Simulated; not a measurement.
# Ca3V2O8, r2SCAN: a self-consistent calculation at fixed positions

Program: an electronic-structure code (development build), plane waves with its own PAW datasets. The cell matches entry 9014364 of the Crystallography Open Database, at 1.033 times its volume per atom.

## Input

Lengths are in Å, energies in eV and positions fractional. Keys for the starting density, mixing and convergence are left out.

```yaml
crystal:
  lattice:
    - [0.0, 5.491108, 0.0]
    - [4.887686, -2.745554, 0.0]
    - [-1.648578, 2.745554, -6.371129]
  atoms:
    - { symbol: Ca, position: [0.0, 0.0, 0.0] }
    - { symbol: Ca, position: [0.7997, 0.1992, 0.5998] }
    - { symbol: Ca, position: [0.2003, 0.8008, 0.4002] }
    - { symbol: V, position: [0.5926, 0.4032, 0.218] }
    - { symbol: V, position: [0.4074, 0.5968, 0.782] }
    - { symbol: O, position: [0.734, 0.761, 0.293] }
    - { symbol: O, position: [0.266, 0.239, 0.707] }
    - { symbol: O, position: [0.674, 0.306, 0.958] }
    - { symbol: O, position: [0.326, 0.694, 0.042] }
    - { symbol: O, position: [0.7867, 0.7296, 0.6942] }
    - { symbol: O, position: [0.7513, 0.2704, 0.3058] }
    - { symbol: O, position: [0.2133, 0.2704, 0.3058] }
    - { symbol: O, position: [0.2487, 0.7296, 0.6942] }
kpoints:
  mp_grid: { grid: [4, 4, 3], shift: [0.0, 0.5, 0.0] }
magnetization:
  spin_polarized: false
scf:
  occupations: { method: fermi_dirac }
  lower_state_search: "off"
hamiltonian:
  pseudopotentials: { kind: paw }
  xc: r2scan
basis:
  ecutwfc: 500
```

## Result

- Free energy: -15866.5866 eV per cell, -1220.5067 eV per atom (its zero depends on the PAW datasets)
- Energy extrapolated to zero smearing: -15866.5866 eV per cell
- Valence electrons: 104
- k-points at the start of the run: 24
- Spin: not polarised

Electrons near each atom are the smooth valence density's integral over a sphere (radii in Å: Ca 1.40, V 1.40, O 0.95). The spheres may overlap, only waves up to 11 Å⁻¹ are summed, and the values aren't ionic charges.

| Atom | Electrons |
|---|---|
| Ca 1 | 8.37 |
| Ca 2 | 8.40 |
| Ca 3 | 8.40 |
| V 4 | 14.76 |
| V 5 | 14.76 |
| O 6 | 5.76 |
| O 7 | 5.76 |
| O 8 | 5.77 |
| O 9 | 5.77 |
| O 10 | 5.72 |
| O 11 | 5.72 |
| O 12 | 5.72 |
| O 13 | 5.72 |

Long-wave Fourier components of the smooth valence density, as its integral over the cell times exp(-iG·r), in electrons:

| h k l | d, Å | Re | Im |
|---|---|---|---|
| 0 0 1 | 6.371 | -0.52 | 0.00 |
| 0 1 0 | 4.732 | -10.7 | 0.00 |
| 1 0 0 | 4.646 | -8.72 | 0.00 |
| 1 -1 1 | 4.646 | -8.72 | 0.00 |
| 0 1 -1 | 4.357 | 7.79 | 0.00 |
| 1 0 1 | 4.278 | 5.73 | 0.00 |
| 1 -1 0 | 4.278 | 5.73 | 0.00 |
| 0 1 1 | 3.412 | -11.9 | 0.00 |
| 1 0 -1 | 3.385 | -14.7 | 0.00 |
| 1 -1 2 | 3.385 | -14.7 | 0.00 |
| 0 0 2 | 3.186 | -20.5 | 0.00 |
| 0 1 -2 | 3.016 | 20.1 | 0.00 |
| 1 0 2 | 2.985 | 19.4 | 0.00 |
| 1 -1 -1 | 2.985 | 19.4 | 0.00 |

This state isn't known to be the ground state.
